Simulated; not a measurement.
# GeP2O8Cs, LDA: a self-consistent calculation at fixed positions

Program: an electronic-structure code (development build), plane waves with its own PAW datasets. The cell is a known structure type with other elements put in, then strained and with its atoms displaced. It was generated, and needn't be a real material.

## Input

Lengths are in Å, energies in eV and positions fractional. Keys for the starting density, mixing and convergence are left out.

```yaml
crystal:
  lattice:
    - [4.81977, 0.027374, -0.007859]
    - [-2.386179, 4.196999, 0.045049]
    - [-0.01503, 0.090797, 9.342316]
  atoms:
    - { symbol: Ge, position: [0.998069, 0.007388, 0.502465] }
    - { symbol: P, position: [0.329256, 0.669568, 0.68617] }
    - { symbol: P, position: [0.670872, 0.335276, 0.308796] }
    - { symbol: O, position: [0.340842, 0.662086, 0.84721] }
    - { symbol: O, position: [0.661643, 0.328939, 0.152684] }
    - { symbol: O, position: [0.359088, 0.060079, 0.372979] }
    - { symbol: O, position: [0.950129, 0.301302, 0.376079] }
    - { symbol: O, position: [0.706629, 0.653386, 0.374501] }
    - { symbol: O, position: [0.645098, 0.946739, 0.630234] }
    - { symbol: O, position: [0.050537, 0.705721, 0.62795] }
    - { symbol: O, position: [0.294329, 0.346001, 0.627687] }
    - { symbol: Cs, position: [0.002031, 0.001447, 0.002777] }
kpoints:
  mp_grid: { grid: [4, 4, 2], shift: [0.5, 0.5, 0.0] }
magnetization:
  spin_polarized: false
scf:
  occupations: { method: fermi_dirac }
  lower_state_search: "off"
hamiltonian:
  pseudopotentials: { kind: paw }
  xc: lda
basis:
  ecutwfc: 420
```

## Result

- Free energy: -15617.2642 eV per cell, -1301.4387 eV per atom (its zero depends on the PAW datasets)
- Energy extrapolated to zero smearing: -15617.1381 eV per cell
- Valence electrons: 81
- k-points at the start of the run: 16
- Spin: not polarised

Electrons near each atom are the smooth valence density's integral over a sphere (radii in Å: Ge 1.40, P 1.39, O 0.95, Cs 1.40). The spheres may overlap, only waves up to 11 Å⁻¹ are summed, and the values aren't ionic charges.

| Atom | Electrons |
|---|---|
| Ge 1 | 13.55 |
| P 2 | 9.65 |
| P 3 | 9.70 |
| O 4 | 5.80 |
| O 5 | 5.87 |
| O 6 | 5.81 |
| O 7 | 5.83 |
| O 8 | 5.77 |
| O 9 | 5.84 |
| O 10 | 5.85 |
| O 11 | 5.78 |
| Cs 12 | 6.66 |

Long-wave Fourier components of the smooth valence density, as its integral over the cell times exp(-iG·r), in electrons:

| h k l | d, Å | Re | Im |
|---|---|---|---|
| 0 0 1 | 9.341 | -26.4 | 0.26 |
| 0 0 2 | 4.670 | 8.07 | -0.66 |
| 0 1 0 | 4.210 | 8.76 | -0.83 |
| 1 0 0 | 4.203 | 8.32 | 0.20 |
| 1 -1 0 | 4.162 | 8.78 | 0.54 |
| 0 1 1 | 3.866 | -23.0 | 0.64 |
| 1 0 1 | 3.843 | 5.40 | -0.03 |
| 1 0 -1 | 3.824 | -23.0 | -0.28 |
| 1 -1 -1 | 3.820 | 6.09 | -0.80 |
| 0 1 -1 | 3.810 | 5.76 | 0.29 |
| 1 -1 1 | 3.784 | -22.5 | -0.08 |
| 0 1 2 | 3.158 | 14.2 | -1.45 |
| 1 0 2 | 3.135 | 16.8 | -0.45 |
| 1 -1 -2 | 3.127 | 17.2 | 0.70 |

This state isn't known to be the ground state.
